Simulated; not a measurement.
# La2Co2O3GeB, a composed functional: a self-consistent calculation at fixed positions

Program: an electronic-structure code (development build), plane waves with its own PAW datasets. The cell is a crystal's, with a point defect. It was generated, and needn't be a real material.

## Input

Lengths are in Å, energies in eV and positions fractional. Keys for the starting density, mixing and convergence are left out.

```yaml
crystal:
  lattice:
    - [-0.013838, 3.82486, -0.028742]
    - [3.854731, -0.013838, -0.037144]
    - [2.004524, 1.97057, -8.553194]
  atoms:
    - { symbol: La, position: [0.678494, 0.674896, 0.629634] }
    - { symbol: La, position: [0.316689, 0.290518, 0.367926] }
    - { symbol: Co, position: [0.987908, 0.475296, 0.007532] }
    - { symbol: Co, position: [0.486339, 0.006936, 0.998877] }
    - { symbol: O, position: [0.239332, 0.762045, 0.502829] }
    - { symbol: O, position: [0.741199, 0.261275, 0.502788] }
    - { symbol: O, position: [0.515893, 0.49769, 0.999398] }
    - { symbol: Ge, position: [0.108377, 0.091538, 0.8095] }
    - { symbol: B, position: [0.901698, 0.900995, 0.191087] }
kpoints:
  mp_grid: { grid: [3, 3, 1], shift: [0, 0, 0] }
magnetization:
  spin_polarized: false
scf:
  occupations: { method: cold, width: 0.0541 }
hamiltonian:
  pseudopotentials: { kind: paw }
  xc: { preset: r2scan0, exx: 0.352 }
basis:
  ecutwfc: 500
```

## Result

The hybrid ran on the mesh above. Its free energy and density were then corrected to a 5×5×2 mesh, by adding the change that an r2SCAN run showed between the two meshes.

- Free energy: -28948.6241 eV per cell, -3216.5138 eV per atom (its zero depends on the PAW datasets)
- Valence electrons: 91
- k-points at the start of the run: 5
- Spin: not polarised

Electrons near each atom are the smooth valence density's integral over a sphere (radii in Å: La 1.40, Co 1.39, O 0.95, Ge 1.40, B 1.15). The spheres may overlap, only waves up to 11 Å⁻¹ are summed, and the values aren't ionic charges.

| Atom | Electrons |
|---|---|
| La 1 | 8.60 |
| La 2 | 8.51 |
| Co 3 | 17.09 |
| Co 4 | 17.02 |
| O 5 | 5.95 |
| O 6 | 5.93 |
| O 7 | 5.82 |
| Ge 8 | 13.10 |
| B 9 | 2.30 |

Long-wave Fourier components of the smooth valence density, as its integral over the cell times exp(-iG·r), in electrons:

| h k l | d, Å | Re | Im |
|---|---|---|---|
| 0 0 1 | 8.518 | 19.6 | 9.26 |
| 0 0 2 | 4.259 | 33.8 | 4.91 |
| 0 1 1 | 3.775 | 0.54 | 2.67 |
| 1 0 1 | 3.744 | 1.80 | 3.84 |
| 0 1 0 | 3.743 | 1.91 | -8.11 |
| 1 0 0 | 3.720 | 0.38 | -5.48 |
| 0 1 2 | 3.218 | 1.28 | 8.12 |
| 1 0 2 | 3.195 | 2.20 | 7.67 |
| 0 1 -1 | 3.160 | 1.42 | -10.9 |
| 1 0 -1 | 3.150 | 0.31 | -7.03 |
| 0 0 3 | 2.839 | 15.9 | -4.29 |
| 1 -1 0 | 2.725 | -11.3 | -3.84 |
| 1 1 1 | 2.705 | -11.3 | -2.53 |
| 1 -1 -1 | 2.598 | -12.1 | -7.55 |

This state isn't known to be the ground state.
